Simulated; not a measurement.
# Cs2Y2Zn2Te6H, r2SCAN: a self-consistent calculation at fixed positions

Program: an electronic-structure code (development build), plane waves with its own PAW datasets. The cell is a crystal's, with a point defect. It was generated, and needn't be a real material.

## Input

Lengths are in Å, energies in eV and positions fractional. Keys for the starting density, mixing and convergence are left out.

```yaml
crystal:
  lattice:
    - [4.16688, 0.020172, -0.026614]
    - [2.045013, -7.991747, -0.044707]
    - [0.070443, -0.043629, -11.713979]
  atoms:
    - { symbol: Cs, position: [0.698103, 0.522588, 0.747655] }
    - { symbol: Cs, position: [0.314169, 0.48231, 0.239906] }
    - { symbol: "Y", position: [0.96418, 0.009657, 0.995465] }
    - { symbol: "Y", position: [0.034723, 0.959302, 0.504535] }
    - { symbol: Zn, position: [0.441975, 0.051722, 0.742527] }
    - { symbol: Zn, position: [0.51934, 0.916375, 0.252079] }
    - { symbol: Te, position: [0.405928, 0.260693, 0.926055] }
    - { symbol: Te, position: [0.588667, 0.742556, 0.437273] }
    - { symbol: Te, position: [0.614574, 0.744457, 0.046286] }
    - { symbol: Te, position: [0.338707, 0.208838, 0.553234] }
    - { symbol: Te, position: [0.007935, 0.892959, 0.745189] }
    - { symbol: Te, position: [0.964926, 0.123467, 0.24629] }
    - { symbol: H, position: [0.742243, 0.317679, 0.005606] }
kpoints:
  mp_grid: { grid: [5, 3, 2], shift: [0.0, 0.5, 0.5] }
magnetization:
  spin_polarized: false
scf:
  occupations: { method: fermi_dirac }
  lower_state_search: "off"
hamiltonian:
  pseudopotentials: { kind: paw }
  xc: r2scan
basis:
  ecutwfc: 500
```

## Result

- Free energy: -67738.9670 eV per cell, -5210.6898 eV per atom (its zero depends on the PAW datasets)
- Energy extrapolated to zero smearing: -67738.9229 eV per cell
- Valence electrons: 161
- k-points at the start of the run: 15
- Spin: not polarised

Electrons near each atom are the smooth valence density's integral over a sphere (radii in Å: Cs 1.40, Y 1.40, Zn 1.40, Te 1.40, H 0.66). The spheres may overlap, only waves up to 11 Å⁻¹ are summed, and the values aren't ionic charges.

| Atom | Electrons |
|---|---|
| Cs 1 | 6.71 |
| Cs 2 | 6.71 |
| Y 3 | 8.86 |
| Y 4 | 9.02 |
| Zn 5 | 11.56 |
| Zn 6 | 11.27 |
| Te 7 | 14.28 |
| Te 8 | 14.39 |
| Te 9 | 14.23 |
| Te 10 | 14.33 |
| Te 11 | 14.44 |
| Te 12 | 14.27 |
| H 13 | 0.61 |

Long-wave Fourier components of the smooth valence density, as its integral over the cell times exp(-iG·r), in electrons:

| h k l | d, Å | Re | Im |
|---|---|---|---|
| 0 0 1 | 11.713 | 0.29 | 2.14 |
| 0 1 0 | 8.001 | 47.6 | 2.62 |
| 0 1 1 | 6.631 | 3.51 | 0.35 |
| 0 1 -1 | 6.583 | -14.1 | -6.75 |
| 0 0 2 | 5.856 | -3.22 | 1.33 |
| 0 1 2 | 4.743 | -10.3 | -1.64 |
| 0 1 -2 | 4.708 | -10.5 | 5.76 |
| 1 0 0 | 4.042 | -20.0 | -1.90 |
| 1 1 0 | 4.023 | -12.5 | -8.28 |
| 0 2 0 | 4.001 | -8.49 | -1.09 |
| 0 0 3 | 3.904 | 0.83 | 2.59 |
| 1 0 1 | 3.833 | 8.12 | 10.2 |
| 1 1 1 | 3.821 | -14.7 | 3.79 |
| 1 0 -1 | 3.809 | -11.4 | 7.20 |

This state isn't known to be the ground state.
